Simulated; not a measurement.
# Be6FeMg2, LDA: a self-consistent calculation at fixed positions

Program: an electronic-structure code (development build), plane waves with its own PAW datasets. The cell is disordered. It was generated, and needn't be a real material.

## Input

Lengths are in Å, energies in eV and positions fractional. Keys for the starting density, mixing and convergence are left out.

```yaml
crystal:
  lattice:
    - [3.286917, 0.062345, -0.371389]
    - [-0.498805, 4.561077, 0.504634]
    - [0.861441, -0.664429, 4.839283]
  atoms:
    - { symbol: Be, position: [0.823501, 0.153149, 0.979414] }
    - { symbol: Be, position: [0.458453, 0.449403, 0.876657] }
    - { symbol: Be, position: [0.965604, 0.85094, 0.394107] }
    - { symbol: Be, position: [0.351335, 0.847546, 0.104167] }
    - { symbol: Be, position: [0.819108, 0.540563, 0.156736] }
    - { symbol: Be, position: [0.031391, 0.334117, 0.660658] }
    - { symbol: Fe, position: [0.946133, 0.753109, 0.800624] }
    - { symbol: Mg, position: [0.273412, 0.278452, 0.257915] }
    - { symbol: Mg, position: [0.498193, 0.046284, 0.628003] }
kpoints:
  mp_grid: { grid: [6, 4, 4], shift: [0.0, 0.0, 0.0] }
magnetization:
  spin_polarized: false
scf:
  occupations: { method: fermi_dirac }
  lower_state_search: "off"
hamiltonian:
  pseudopotentials: { kind: paw }
  xc: lda
basis:
  ecutwfc: 420
```

## Result

- Free energy: -8742.5325 eV per cell, -971.3925 eV per atom (its zero depends on the PAW datasets)
- Energy extrapolated to zero smearing: -8742.4661 eV per cell
- Valence electrons: 48
- k-points at the start of the run: 52
- Spin: not polarised

Electrons near each atom are the smooth valence density's integral over a sphere (radii in Å: Be 1.31, Fe 1.40, Mg 1.40). The spheres may overlap, only waves up to 11 Å⁻¹ are summed, and the values aren't ionic charges.

| Atom | Electrons |
|---|---|
| Be 1 | 2.96 |
| Be 2 | 3.06 |
| Be 3 | 2.67 |
| Be 4 | 2.77 |
| Be 5 | 2.92 |
| Be 6 | 2.82 |
| Fe 7 | 16.61 |
| Mg 8 | 10.14 |
| Mg 9 | 10.24 |

Long-wave Fourier components of the smooth valence density, as its integral over the cell times exp(-iG·r), in electrons:

| h k l | d, Å | Re | Im |
|---|---|---|---|
| 0 0 1 | 4.947 | 0.39 | 10.5 |
| 0 1 0 | 4.589 | 5.95 | 2.93 |
| 0 1 -1 | 3.431 | 10.4 | -0.67 |
| 0 1 1 | 3.301 | -20.6 | 11.2 |
| 1 0 0 | 3.286 | 3.86 | -2.84 |
| 1 0 1 | 2.811 | -2.88 | 7.62 |
| 1 -1 0 | 2.806 | 4.08 | -12.2 |
| 1 0 -1 | 2.669 | 16.7 | -3.66 |
| 1 1 0 | 2.555 | -15.2 | 13.4 |
| 1 -1 1 | 2.519 | 14.5 | -8.83 |
| 0 0 2 | 2.474 | -14.6 | -0.07 |
| 1 -1 -1 | 2.369 | -4.95 | 5.56 |
| 0 2 0 | 2.295 | -10.1 | -0.37 |
| 1 1 1 | 2.291 | -4.09 | 0.12 |

This state isn't known to be the ground state.
